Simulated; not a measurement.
# DyBr7Rb2, r2SCAN: a self-consistent calculation at fixed positions

Program: an electronic-structure code (development build), plane waves with its own PAW datasets. The cell is a known structure type with other elements put in, then strained and with its atoms displaced. It was generated, and needn't be a real material.

## Input

Lengths are in Å, energies in eV and positions fractional. Keys for the starting density, mixing and convergence are left out.

```yaml
crystal:
  lattice:
    - [0.091027, 7.698012, 0.075936]
    - [7.843739, 0.091027, -0.023185]
    - [3.983994, 3.840115, -5.507834]
  atoms:
    - { symbol: Dy, position: [0.994446, 0.009704, 0.99163] }
    - { symbol: Br, position: [0.21618, 0.211812, 0.50961] }
    - { symbol: Br, position: [0.753193, 0.782193, 0.480768] }
    - { symbol: Br, position: [0.509223, 0.500458, 0.002601] }
    - { symbol: Br, position: [0.244091, 0.260237, 0.99072] }
    - { symbol: Br, position: [0.239127, 0.764319, 0.009587] }
    - { symbol: Br, position: [0.766092, 0.761847, 0.981941] }
    - { symbol: Br, position: [0.747047, 0.253328, 0.003211] }
    - { symbol: Rb, position: [0.766893, 0.237498, 0.509682] }
    - { symbol: Rb, position: [0.259039, 0.786744, 0.428645] }
kpoints:
  mp_grid: { grid: [3, 3, 3], shift: [0.5, 0.0, 0.0] }
magnetization:
  spin_polarized: false
scf:
  occupations: { method: fermi_dirac, width: 0.0253 }
  lower_state_search: standard
hamiltonian:
  pseudopotentials: { kind: paw }
  xc: r2scan
basis:
  ecutwfc: 500
```

## Result

- Free energy: -36732.7360 eV per cell, -3673.2736 eV per atom (its zero depends on the PAW datasets)
- Energy extrapolated to zero smearing: -36732.7215 eV per cell
- Valence electrons: 87
- k-points at the start of the run: 14
- Spin: not polarised

Electrons near each atom are the smooth valence density's integral over a sphere (radii in Å: Dy 1.40, Br 1.40, Rb 1.40). The spheres may overlap, only waves up to 11 Å⁻¹ are summed, and the values aren't ionic charges.

| Atom | Electrons |
|---|---|
| Dy 1 | 17.94 |
| Br 2 | 6.15 |
| Br 3 | 6.14 |
| Br 4 | 6.00 |
| Br 5 | 6.12 |
| Br 6 | 6.12 |
| Br 7 | 6.14 |
| Br 8 | 6.12 |
| Rb 9 | 7.43 |
| Rb 10 | 7.44 |

Long-wave Fourier components of the smooth valence density, as its integral over the cell times exp(-iG·r), in electrons:

| h k l | d, Å | Re | Im |
|---|---|---|---|
| 0 1 1 | 6.418 | 12.1 | 0.00 |
| 0 1 0 | 6.380 | 17.0 | -1.16 |
| 1 0 0 | 6.377 | 14.6 | 0.98 |
| 1 0 1 | 6.260 | 8.03 | 1.41 |
| 1 1 1 | 5.558 | 19.1 | 0.70 |
| 0 0 1 | 5.533 | 20.1 | -1.57 |
| 1 -1 0 | 5.429 | 19.6 | 1.57 |
| 1 1 0 | 3.941 | 21.6 | -2.51 |
| 0 2 1 | 3.921 | 20.8 | 1.60 |
| 1 -1 -1 | 3.911 | 21.0 | -3.65 |
| 1 1 2 | 3.902 | 20.1 | 0.26 |
| 2 0 1 | 3.848 | 20.2 | 2.82 |
| 1 -1 1 | 3.840 | 19.8 | 3.36 |
| 1 2 1 | 3.364 | 13.1 | 0.34 |

This state isn't known to be the ground state.
